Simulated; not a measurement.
# YRu2Ge2, ωPBEh: a self-consistent calculation at fixed positions

Program: an electronic-structure code (development build), plane waves with its own PAW datasets. The cell is strained, with displaced atoms. It was generated, and needn't be a real material.

## Input

Lengths are in Å, energies in eV and positions fractional. Keys for the starting density, mixing and convergence are left out.

```yaml
crystal:
  lattice:
    - [-0.100185, 4.292974, -0.009218]
    - [4.366997, -0.100185, -0.048272]
    - [2.189601, 2.107126, -5.001667]
  atoms:
    - { symbol: "Y", position: [0.003372, 0.013306, 0.005117] }
    - { symbol: Ru, position: [0.77857, 0.270867, 0.483825], spin: 2.0 }
    - { symbol: Ru, position: [0.204118, 0.705733, 0.498473], spin: 2.0 }
    - { symbol: Ge, position: [0.415389, 0.373372, 0.283664] }
    - { symbol: Ge, position: [0.677592, 0.624611, 0.729348] }
kpoints:
  mp_grid: { grid: [3, 3, 2], shift: [0, 0, 0] }
magnetization:
  spin_polarized: true
scf:
  occupations: { method: fermi_dirac, width: 0.1496 }
hamiltonian:
  pseudopotentials: { kind: paw }
  xc: wpbeh
basis:
  ecutwfc: 420
```

## Result

The hybrid ran on the mesh above. Its free energy and density were then corrected to a 5×5×4 mesh, by adding the change that a PBE run showed between the two meshes.

- Free energy: -24200.0692 eV per cell, -4840.0138 eV per atom (its zero depends on the PAW datasets)
- Valence electrons: 71
- k-points at the start of the run: 10
- Spin: collinear, with every site's spin moment under 0.01 μB

Electrons near each atom are the smooth valence density's integral over a sphere (radii in Å: Y 1.40, Ru 1.40, Ge 1.40). The spheres may overlap, only waves up to 11 Å⁻¹ are summed, and the values aren't ionic charges.

| Atom | Electrons |
|---|---|
| Y 1 | 8.68 |
| Ru 2 | 15.46 |
| Ru 3 | 15.57 |
| Ge 4 | 13.59 |
| Ge 5 | 13.59 |

Long-wave Fourier components of the smooth valence density, as its integral over the cell times exp(-iG·r), in electrons:

| h k l | d, Å | Re | Im |
|---|---|---|---|
| 0 0 1 | 4.972 | -22.5 | -1.57 |
| 0 1 1 | 4.029 | -2.31 | 0.12 |
| 0 1 0 | 3.962 | -13.7 | -1.02 |
| 1 0 1 | 3.946 | -10.4 | 3.52 |
| 1 0 0 | 3.931 | -2.10 | 4.47 |
| 1 -1 0 | 3.132 | 4.12 | -5.14 |
| 1 1 1 | 2.990 | 5.67 | -10.2 |
| 0 1 2 | 2.668 | 18.7 | -2.23 |
| 1 -1 -1 | 2.665 | 18.0 | 0.15 |
| 1 -1 1 | 2.635 | 19.1 | 1.60 |
| 1 0 2 | 2.629 | 21.4 | -5.74 |
| 1 0 -1 | 2.616 | 14.1 | -3.67 |
| 0 1 -1 | 2.611 | 23.0 | 0.54 |
| 1 1 2 | 2.584 | 14.5 | 4.91 |

This state isn't known to be the ground state.
